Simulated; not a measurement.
# K2Sn2Sb2, r2SCAN: a self-consistent calculation at fixed positions

Program: an electronic-structure code (development build), plane waves with its own PAW datasets. The cell is a slab in vacuum. It was generated, and needn't be a real material.

## Input

Lengths are in Å, energies in eV and positions fractional. Keys for the starting density, mixing and convergence are left out.

```yaml
crystal:
  lattice:
    - [4.354048, 0.0, 0.0]
    - [-0.082483, 13.211007, 0.0]
    - [0.0, 0.0, 19.54578345]
  atoms:
    - { symbol: K, position: [0.593091, 0.704024, 0.49660459] }
    - { symbol: K, position: [0.074602, 0.204763, 0.56440036] }
    - { symbol: Sn, position: [0.089959, 0.993611, 0.43792776] }
    - { symbol: Sn, position: [0.064708, 0.499184, 0.4348764] }
    - { symbol: Sb, position: [0.597214, 0.396411, 0.49354104] }
    - { symbol: Sb, position: [0.056061, 0.894404, 0.5651236] }
kpoints:
  mp_grid: { grid: [4, 2, 1], shift: [0.5, 0.0, 0.0] }
magnetization:
  spin_polarized: false
scf:
  occupations: { method: gaussian, width: 0.0931 }
  lower_state_search: "off"
hamiltonian:
  pseudopotentials: { kind: paw }
  xc: r2scan
efield:
  axis: 3
  dipole_correction: true
  amplitude: -0.209
basis:
  ecutwfc: 500
```

## Result

- Free energy: -28159.1392 eV per cell, -4693.1899 eV per atom (its zero depends on the PAW datasets)
- Energy extrapolated to zero smearing: -28159.1259 eV per cell
- Valence electrons: 76
- k-points at the start of the run: 4
- Spin: not polarised

Electrons near each atom are the smooth valence density's integral over a sphere (radii in Å: K 1.40, Sn 1.40, Sb 1.40). The spheres may overlap, only waves up to 11 Å⁻¹ are summed, and the values aren't ionic charges.

| Atom | Electrons |
|---|---|
| K 1 | 7.81 |
| K 2 | 7.80 |
| Sn 3 | 12.04 |
| Sn 4 | 12.16 |
| Sb 5 | 13.11 |
| Sb 6 | 13.01 |

Long-wave Fourier components of the smooth valence density, as its integral over the cell times exp(-iG·r), in electrons:

| h k l | d, Å | Re | Im |
|---|---|---|---|
| 0 0 1 | 19.546 | -70.7 | -2.13 |
| 0 1 0 | 13.211 | -0.12 | 0.71 |
| 0 1 1 | 10.945 | 0.61 | 5.69 |
| 0 1 -1 | 10.945 | 1.69 | -6.75 |
| 0 0 2 | 9.773 | 56.2 | 3.90 |
| 0 1 2 | 7.857 | -3.00 | -10.8 |
| 0 1 -2 | 7.857 | -4.76 | 11.0 |
| 0 2 0 | 6.606 | 18.6 | 18.8 |
| 0 0 3 | 6.515 | -36.8 | -5.08 |
| 0 2 1 | 6.258 | -19.5 | -28.2 |
| 0 2 -1 | 6.258 | -13.8 | -7.21 |
| 0 1 3 | 5.843 | 6.48 | 13.5 |
| 0 1 -3 | 5.843 | 8.40 | -12.7 |
| 0 2 2 | 5.473 | 16.2 | 33.2 |

This state isn't known to be the ground state.
